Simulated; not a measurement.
# Yb2Cl2I4H4, PBE: a self-consistent calculation at fixed positions

Program: an electronic-structure code (development build), plane waves with its own PAW datasets. The cell is a known structure type with other elements put in, then strained and with its atoms displaced. It was generated, and needn't be a real material.

## Input

Lengths are in Å, energies in eV and positions fractional. Keys for the starting density, mixing and convergence are left out.

```yaml
crystal:
  lattice:
    - [7.712091, 0.025875, 0.163333]
    - [0.014779, 4.16804, -0.113275]
    - [-2.002256, -0.209885, 7.744419]
  atoms:
    - { symbol: Yb, position: [0.2666, 0.262767, 0.087536] }
    - { symbol: Yb, position: [0.715948, 0.750152, 0.914363] }
    - { symbol: Cl, position: [0.234123, 0.736826, 0.40315] }
    - { symbol: Cl, position: [0.775921, 0.242582, 0.564682] }
    - { symbol: I, position: [0.100443, 0.721047, 0.910373] }
    - { symbol: I, position: [0.89073, 0.261955, 0.089225] }
    - { symbol: H, position: [0.12943, 0.733387, 0.771676] }
    - { symbol: H, position: [0.853107, 0.268819, 0.242884] }
    - { symbol: I, position: [0.530058, 0.778992, 0.146154] }
    - { symbol: I, position: [0.48296, 0.260832, 0.850154] }
    - { symbol: H, position: [0.65758, 0.755092, 0.327975] }
    - { symbol: H, position: [0.345806, 0.233989, 0.667929] }
kpoints:
  mp_grid: { grid: [3, 4, 3], shift: [0.5, 0.5, 0.5] }
magnetization:
  spin_polarized: false
scf:
  occupations: { method: fermi_dirac }
  lower_state_search: "off"
hamiltonian:
  pseudopotentials: { kind: paw }
  xc: pbe
basis:
  ecutwfc: 420
```

## Result

- Free energy: -59853.7199 eV per cell, -4987.8100 eV per atom (its zero depends on the PAW datasets)
- Energy extrapolated to zero smearing: -59853.6495 eV per cell
- Valence electrons: 134
- k-points at the start of the run: 18
- Spin: not polarised

Electrons near each atom are the smooth valence density's integral over a sphere (radii in Å: Yb 1.40, Cl 1.28, I 1.40, H 0.66). The spheres may overlap, only waves up to 11 Å⁻¹ are summed, and the values aren't ionic charges.

| Atom | Electrons |
|---|---|
| Yb 1 | 22.49 |
| Yb 2 | 22.65 |
| Cl 3 | 6.14 |
| Cl 4 | 6.13 |
| I 5 | 15.86 |
| I 6 | 15.74 |
| H 7 | 1.21 |
| H 8 | 0.96 |
| I 9 | 15.52 |
| I 10 | 15.50 |
| H 11 | 0.70 |
| H 12 | 0.70 |

Long-wave Fourier components of the smooth valence density, as its integral over the cell times exp(-iG·r), in electrons:

| h k l | d, Å | Re | Im |
|---|---|---|---|
| 0 0 1 | 7.777 | 70.9 | -1.13 |
| 1 0 0 | 7.507 | -11.3 | 1.61 |
| 1 0 -1 | 6.154 | 7.76 | 1.68 |
| 1 0 1 | 4.871 | -15.8 | -0.56 |
| 0 1 0 | 4.164 | -3.58 | -0.34 |
| 0 0 2 | 3.888 | 24.3 | 0.80 |
| 1 0 -2 | 3.831 | 21.2 | 3.18 |
| 0 1 -1 | 3.755 | 5.47 | 2.59 |
| 2 0 0 | 3.754 | -15.8 | -4.85 |
| 2 0 -1 | 3.733 | -15.2 | -8.08 |
| 1 -1 0 | 3.651 | 12.8 | 4.84 |
| 1 1 0 | 3.632 | -20.1 | 1.54 |
| 0 1 1 | 3.592 | -11.3 | -1.15 |
| 1 1 -1 | 3.510 | -4.73 | -1.09 |

This state isn't known to be the ground state.
